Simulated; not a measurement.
# Ni3Ir2, r2SCAN: a self-consistent calculation at fixed positions

Program: an electronic-structure code (development build), plane waves with its own PAW datasets. The cell is a crystal's, with a point defect. It was generated, and needn't be a real material.

## Input

Lengths are in Å, energies in eV and positions fractional. Keys for the starting density, mixing and convergence are left out.

```yaml
crystal:
  lattice:
    - [3.08127, -0.062501, 0.01693]
    - [-0.100878, 5.115678, -0.023564]
    - [0.025776, -0.022227, 4.567179]
  atoms:
    - { symbol: Ni, position: [0.994787, 0.32466, 0.250018] }
    - { symbol: Ni, position: [0.490466, 0.168423, 0.76302] }
    - { symbol: Ni, position: [0.481935, 0.820702, 0.234668] }
    - { symbol: Ir, position: [0.980117, 0.990589, 0.00787] }
    - { symbol: Ir, position: [0.511861, 0.518959, 0.50767] }
kpoints:
  mp_grid: { grid: [6, 4, 4], shift: [0.5, 0.0, 0.0] }
magnetization:
  spin_polarized: false
scf:
  occupations: { method: fermi_dirac, width: 0.01 }
  lower_state_search: "off"
hamiltonian:
  pseudopotentials: { kind: paw }
  xc: r2scan
basis:
  ecutwfc: 500
```

## Result

- Free energy: -41422.2530 eV per cell, -8284.4506 eV per atom (its zero depends on the PAW datasets)
- Energy extrapolated to zero smearing: -41422.2520 eV per cell
- Valence electrons: 88
- k-points at the start of the run: 48
- Spin: not polarised

Electrons near each atom are the smooth valence density's integral over a sphere (radii in Å: Ni 1.38, Ir 1.40). The spheres may overlap, only waves up to 11 Å⁻¹ are summed, and the values aren't ionic charges.

| Atom | Electrons |
|---|---|
| Ni 1 | 18.92 |
| Ni 2 | 18.78 |
| Ni 3 | 19.50 |
| Ir 4 | 17.37 |
| Ir 5 | 16.77 |

Long-wave Fourier components of the smooth valence density, as its integral over the cell times exp(-iG·r), in electrons:

| h k l | d, Å | Re | Im |
|---|---|---|---|
| 0 1 0 | 5.112 | 7.62 | -11.5 |
| 0 0 1 | 4.567 | 2.80 | -15.8 |
| 0 1 -1 | 3.421 | 10.8 | -6.75 |
| 0 1 1 | 3.390 | 35.7 | 5.90 |
| 1 0 0 | 3.079 | -13.7 | 0.10 |
| 1 -1 0 | 2.686 | -0.93 | 11.6 |
| 1 1 0 | 2.592 | 0.43 | -12.8 |
| 1 0 1 | 2.566 | 14.1 | -13.2 |
| 0 2 0 | 2.556 | -5.30 | 8.10 |
| 1 0 -1 | 2.540 | 14.3 | 13.5 |
| 1 -1 1 | 2.329 | 29.7 | 6.91 |
| 1 -1 -1 | 2.301 | -31.6 | -6.30 |
| 0 0 2 | 2.283 | -20.1 | -1.58 |
| 1 1 1 | 2.259 | -31.7 | 4.61 |

This state isn't known to be the ground state.
